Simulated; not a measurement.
# Li4O8W2, PBE: a self-consistent calculation at fixed positions

Program: an electronic-structure code (development build), plane waves with its own PAW datasets. The cell is strained, with displaced atoms. It was generated, and needn't be a real material.

## Input

Lengths are in Å, energies in eV and positions fractional. Keys for the starting density, mixing and convergence are left out.

```yaml
crystal:
  lattice:
    - [4.823153, 3.014997, 0.041542]
    - [4.868503, -3.089394, 0.125954]
    - [-0.036989, 0.070502, -4.998031]
  atoms:
    - { symbol: Li, position: [0.175032, 0.453582, 0.8091] }
    - { symbol: Li, position: [0.532503, 0.821204, 0.693306] }
    - { symbol: Li, position: [0.809195, 0.536567, 0.1917] }
    - { symbol: Li, position: [0.450467, 0.191758, 0.302262] }
    - { symbol: O, position: [0.475791, 0.251956, 0.617663] }
    - { symbol: O, position: [0.769738, 0.505466, 0.887086] }
    - { symbol: O, position: [0.522894, 0.763466, 0.376333] }
    - { symbol: O, position: [0.20929, 0.499618, 0.141436] }
    - { symbol: O, position: [0.022258, 0.187017, 0.429061] }
    - { symbol: O, position: [0.808887, 0.983931, 0.06738] }
    - { symbol: O, position: [0.961743, 0.814521, 0.560385] }
    - { symbol: O, position: [0.182302, 0.041664, 0.93642] }
    - { symbol: W, position: [0.835764, 0.17627, 0.74781] }
    - { symbol: W, position: [0.164064, 0.852653, 0.261796] }
kpoints:
  mp_grid: { grid: [4, 4, 4], shift: [0.0, 0.5, 0.0] }
magnetization:
  spin_polarized: false
scf:
  occupations: { method: fermi_dirac }
  lower_state_search: "off"
hamiltonian:
  pseudopotentials: { kind: paw }
  xc: pbe
basis:
  ecutwfc: 420
```

## Result

- Free energy: -26135.7549 eV per cell, -1866.8396 eV per atom (its zero depends on the PAW datasets)
- Energy extrapolated to zero smearing: -26135.7549 eV per cell
- Valence electrons: 88
- k-points at the start of the run: 32
- Spin: not polarised

Electrons near each atom are the smooth valence density's integral over a sphere (radii in Å: Li 1.40, O 0.95, W 1.40). The spheres may overlap, only waves up to 11 Å⁻¹ are summed, and the values aren't ionic charges.

| Atom | Electrons |
|---|---|
| Li 1 | 4.03 |
| Li 2 | 4.08 |
| Li 3 | 4.75 |
| Li 4 | 4.20 |
| O 5 | 5.69 |
| O 6 | 5.77 |
| O 7 | 5.72 |
| O 8 | 5.68 |
| O 9 | 5.82 |
| O 10 | 5.70 |
| O 11 | 5.72 |
| O 12 | 5.73 |
| W 13 | 12.99 |
| W 14 | 12.97 |

Long-wave Fourier components of the smooth valence density, as its integral over the cell times exp(-iG·r), in electrons:

| h k l | d, Å | Re | Im |
|---|---|---|---|
| 0 1 0 | 5.198 | 12.8 | -1.95 |
| 1 0 0 | 5.130 | 14.4 | 0.59 |
| 0 0 1 | 4.995 | -1.10 | -1.32 |
| 1 1 0 | 4.845 | 15.0 | -2.03 |
| 0 1 -1 | 3.669 | -20.0 | 0.00 |
| 1 0 1 | 3.597 | -10.3 | 0.30 |
| 1 0 -1 | 3.560 | 19.5 | 1.43 |
| 0 1 1 | 3.538 | 11.1 | -2.10 |
| 1 1 -1 | 3.521 | -0.90 | -1.41 |
| 1 1 1 | 3.436 | -0.76 | -0.96 |
| 1 -1 0 | 3.051 | 1.75 | 0.07 |
| 1 2 0 | 2.872 | 15.6 | -2.12 |
| 2 1 0 | 2.837 | 15.1 | 0.81 |
| 1 -1 1 | 2.636 | -1.84 | -0.20 |

This state isn't known to be the ground state.
